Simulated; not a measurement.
# Sn4Co4Er4, r2SCAN +U: a self-consistent calculation at fixed positions

Program: an electronic-structure code (development build), plane waves with its own PAW datasets. The cell is strained, with displaced atoms. It was generated, and needn't be a real material.

## Input

Lengths are in Å, energies in eV and positions fractional. Keys for the starting density, mixing and convergence are left out.

```yaml
crystal:
  lattice:
    - [7.20395, 0.000996, -0.003039]
    - [0.00063, 4.572077, 0.004716]
    - [-0.003186, 0.007811, 7.575804]
  atoms:
    - { symbol: Sn, position: [0.754401, 0.227863, 0.608279] }
    - { symbol: Sn, position: [0.739827, 0.770929, 0.123832] }
    - { symbol: Sn, position: [0.263896, 0.239987, 0.878345] }
    - { symbol: Sn, position: [0.238506, 0.773551, 0.387351] }
    - { symbol: Co, position: [0.140877, 0.261336, 0.551341] }
    - { symbol: Co, position: [0.365859, 0.759345, 0.05903] }
    - { symbol: Co, position: [0.642402, 0.252346, 0.94313] }
    - { symbol: Co, position: [0.861567, 0.758275, 0.452876] }
    - { symbol: Er, position: [0.021936, 0.241187, 0.177167] }
    - { symbol: Er, position: [0.481061, 0.74573, 0.676647] }
    - { symbol: Er, position: [0.525298, 0.231783, 0.308117] }
    - { symbol: Er, position: [0.984628, 0.773473, 0.827595] }
kpoints:
  mp_grid: { grid: [3, 4, 3], shift: [0.5, 0.5, 0.0] }
magnetization:
  spin_polarized: false
scf:
  occupations: { method: fermi_dirac }
hamiltonian:
  pseudopotentials: { kind: paw }
  xc: r2scan
  hubbard:
    projectors: all-electron-ortho-atomic
    sites:
      - { species: Co, l: d, u_eff: 3.57 }
      - { species: Er, l: f, u_eff: 6.3 }
basis:
  ecutwfc: 500
```

## Result

- Free energy: -93053.0618 eV per cell, -7754.4218 eV per atom (its zero depends on the PAW datasets)
- Energy extrapolated to zero smearing: -93052.9012 eV per cell
- Valence electrons: 212
- k-points at the start of the run: 18
- Spin: not polarised

Electrons near each atom are the smooth valence density's integral over a sphere (radii in Å: Sn 1.40, Co 1.39, Er 1.40). The spheres may overlap, only waves up to 11 Å⁻¹ are summed, and the values aren't ionic charges.

| Atom | Electrons |
|---|---|
| Sn 1 | 12.48 |
| Sn 2 | 12.47 |
| Sn 3 | 12.46 |
| Sn 4 | 12.47 |
| Co 5 | 16.52 |
| Co 6 | 16.50 |
| Co 7 | 16.49 |
| Co 8 | 16.55 |
| Er 9 | 20.13 |
| Er 10 | 20.14 |
| Er 11 | 20.15 |
| Er 12 | 20.12 |

Eigenvalues of the Hubbard occupation matrices (for one spin):

- Co 5 3d: 0.56 0.83 0.85 0.87 0.92
- Co 6 3d: 0.52 0.83 0.85 0.88 0.93
- Co 7 3d: 0.51 0.84 0.86 0.88 0.93
- Co 8 3d: 0.55 0.81 0.86 0.88 0.92
- Er 9 4f: 0.00 0.98 0.98 0.99 1.00 1.00 1.00
- Er 10 4f: 0.00 0.98 0.98 0.99 1.00 1.00 1.00
- Er 11 4f: 0.00 0.98 0.98 0.99 1.00 1.00 1.00
- Er 12 4f: 0.00 0.98 0.98 0.99 1.00 1.00 1.00

Long-wave Fourier components of the smooth valence density, as its integral over the cell times exp(-iG·r), in electrons:

| h k l | d, Å | Re | Im |
|---|---|---|---|
| 0 0 1 | 7.576 | 0.30 | -1.25 |
| 1 0 0 | 7.204 | -0.75 | 0.40 |
| 1 0 -1 | 5.223 | -8.47 | -0.56 |
| 1 0 1 | 5.218 | -6.45 | 0.37 |
| 0 1 0 | 4.572 | 10.8 | -0.16 |
| 0 1 1 | 3.918 | -14.4 | -3.67 |
| 0 1 -1 | 3.911 | 16.6 | 1.03 |
| 1 1 0 | 3.861 | 1.86 | 1.65 |
| 1 -1 0 | 3.860 | 0.85 | 1.59 |
| 0 0 2 | 3.788 | 6.03 | -2.39 |
| 2 0 0 | 3.602 | 15.6 | -2.64 |
| 1 -1 -1 | 3.442 | -7.17 | -6.16 |
| 1 1 1 | 3.442 | 9.01 | 2.30 |
| 1 1 -1 | 3.438 | 11.7 | -3.32 |

This state isn't known to be the ground state.
